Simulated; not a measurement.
# Ca4Sb4Cu4, a composed functional: a self-consistent calculation at fixed positions

Program: an electronic-structure code (development build), plane waves with its own PAW datasets. The cell is a slab in vacuum. It was generated, and needn't be a real material.

## Input

Lengths are in Å, energies in eV and positions fractional. Keys for the starting density, mixing and convergence are left out.

```yaml
crystal:
  lattice:
    - [9.388493, 0.0, 0.0]
    - [-1.171873, -4.383003, 0.0]
    - [0.0, 0.0, 15.038503]
  atoms:
    - { symbol: Ca, position: [0.77081, 0.364675, 0.233407] }
    - { symbol: Ca, position: [0.614021, 0.802864, 0.459982] }
    - { symbol: Ca, position: [0.416178, 0.186697, 0.100474] }
    - { symbol: Ca, position: [0.233656, 0.585111, 0.350271] }
    - { symbol: Sb, position: [0.760942, 0.336027, 0.022385] }
    - { symbol: Sb, position: [0.572706, 0.757097, 0.23942] }
    - { symbol: Sb, position: [0.097155, 0.018348, 0.19981] }
    - { symbol: Sb, position: [0.855509, 0.44554, 0.438177] }
    - { symbol: Cu, position: [0.151073, 0.569038, 0.123426] }
    - { symbol: Cu, position: [0.94646, 0.907567, 0.36221] }
    - { symbol: Cu, position: [0.672517, 0.83761, 0.088263] }
    - { symbol: Cu, position: [0.46255, 0.150137, 0.330545] }
kpoints:
  mp_grid: { grid: [2, 4, 1], shift: [0.0, 0.5, 0.0] }
magnetization:
  spin_polarized: false
scf:
  occupations: { method: fermi_dirac, width: 0.0417 }
  lower_state_search: "off"
hamiltonian:
  pseudopotentials: { kind: paw }
  xc: { exchange: pbe, correlation: pbe }
basis:
  ecutwfc: 420
```

## Result

- Free energy: -59707.0689 eV per cell, -4975.5891 eV per atom (its zero depends on the PAW datasets)
- Energy extrapolated to zero smearing: -59707.0458 eV per cell
- Valence electrons: 176
- k-points at the start of the run: 4
- Spin: not polarised

Electrons near each atom are the smooth valence density's integral over a sphere (radii in Å: Ca 1.40, Sb 1.40, Cu 1.40). The spheres may overlap, only waves up to 11 Å⁻¹ are summed, and the values aren't ionic charges.

| Atom | Electrons |
|---|---|
| Ca 1 | 8.53 |
| Ca 2 | 8.36 |
| Ca 3 | 8.34 |
| Ca 4 | 8.30 |
| Sb 5 | 13.08 |
| Sb 6 | 13.31 |
| Sb 7 | 13.14 |
| Sb 8 | 13.20 |
| Cu 9 | 18.31 |
| Cu 10 | 18.43 |
| Cu 11 | 18.59 |
| Cu 12 | 18.30 |

Long-wave Fourier components of the smooth valence density, as its integral over the cell times exp(-iG·r), in electrons:

| h k l | d, Å | Re | Im |
|---|---|---|---|
| 0 0 1 | 15.039 | 8.35 | -115 |
| 1 0 0 | 9.070 | -2.33 | 27.9 |
| 1 0 1 | 7.767 | -2.64 | 1.97 |
| 1 0 -1 | 7.767 | -10.7 | -2.44 |
| 0 0 2 | 7.519 | -6.90 | -2.55 |
| 1 0 2 | 5.789 | -3.18 | 29.5 |
| 1 0 -2 | 5.789 | 10.8 | 22.1 |
| 0 0 3 | 5.013 | 9.20 | -42.3 |
| 2 0 0 | 4.535 | 0.38 | -19.4 |
| 1 -1 0 | 4.419 | -8.18 | -2.22 |
| 1 0 3 | 4.387 | 0.68 | -0.46 |
| 1 0 -3 | 4.387 | -20.5 | 17.9 |
| 0 1 0 | 4.383 | 6.74 | 11.5 |
| 2 0 1 | 4.342 | -44.7 | -45.1 |

This state isn't known to be the ground state.
